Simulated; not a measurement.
# K2Ho2S4, PBE: a self-consistent calculation at fixed positions

Program: an electronic-structure code (development build), plane waves with its own PAW datasets. The cell is strained, with displaced atoms. It was generated, and needn't be a real material.

## Input

Lengths are in Å, energies in eV and positions fractional. Keys for the starting density, mixing and convergence are left out.

```yaml
crystal:
  lattice:
    - [5.92236, 3.4978, 0.034881]
    - [-1.978998, 3.50625, 0.016888]
    - [-1.960197, 1.21507, 7.253052]
  atoms:
    - { symbol: K, position: [0.967326, 0.004767, 0.982615] }
    - { symbol: K, position: [0.502243, 0.507232, 0.012149] }
    - { symbol: Ho, position: [0.236461, 0.236881, 0.513403] }
    - { symbol: Ho, position: [0.726848, 0.763947, 0.508662] }
    - { symbol: S, position: [0.085482, 0.660627, 0.698512] }
    - { symbol: S, position: [0.585873, 0.156231, 0.675726] }
    - { symbol: S, position: [0.379763, 0.839872, 0.325444] }
    - { symbol: S, position: [0.871221, 0.363848, 0.29608] }
kpoints:
  mp_grid: { grid: [3, 5, 3], shift: [0.5, 0.5, 0.5] }
magnetization:
  spin_polarized: false
scf:
  occupations: { method: fermi_dirac }
  lower_state_search: "off"
hamiltonian:
  pseudopotentials: { kind: paw }
  xc: pbe
basis:
  ecutwfc: 420
```

## Result

- Free energy: -29330.8572 eV per cell, -3666.3572 eV per atom (its zero depends on the PAW datasets)
- Energy extrapolated to zero smearing: -29330.2066 eV per cell
- Valence electrons: 84
- k-points at the start of the run: 23
- Spin: not polarised

Electrons near each atom are the smooth valence density's integral over a sphere (radii in Å: K 1.40, Ho 1.40, S 1.32). The spheres may overlap, only waves up to 11 Å⁻¹ are summed, and the values aren't ionic charges.

| Atom | Electrons |
|---|---|
| K 1 | 7.86 |
| K 2 | 7.85 |
| Ho 3 | 19.01 |
| Ho 4 | 19.04 |
| S 5 | 5.41 |
| S 6 | 5.49 |
| S 7 | 5.41 |
| S 8 | 5.33 |

Long-wave Fourier components of the smooth valence density, as the integral over the cell of the density times exp(-iG·r), in electrons:

| h k l | d, Å | Re | Im |
|---|---|---|---|
| 0 0 1 | 7.250 | -30.5 | 2.82 |
| 1 0 0 | 6.803 | -1.44 | 1.78 |
| 1 0 -1 | 5.369 | 1.18 | 0.35 |
| 1 0 1 | 4.634 | 2.87 | 3.08 |
| 0 1 1 | 3.887 | -2.86 | 1.70 |
| 0 1 0 | 3.870 | 2.30 | 0.50 |
| 0 0 2 | 3.625 | 31.5 | -4.00 |
| 1 1 0 | 3.453 | -17.3 | -2.56 |
| 1 0 -2 | 3.413 | -1.93 | -1.06 |
| 1 -1 -1 | 3.403 | -16.3 | -3.94 |
| 2 0 0 | 3.401 | -14.4 | -3.82 |
| 1 1 1 | 3.347 | 27.8 | 0.90 |
| 1 -1 0 | 3.282 | 27.4 | 2.97 |
| 2 0 -1 | 3.269 | 26.1 | 7.45 |

This state isn't known to be the ground state. Spin polarisation was switched off, and a magnetic state may lie much lower.
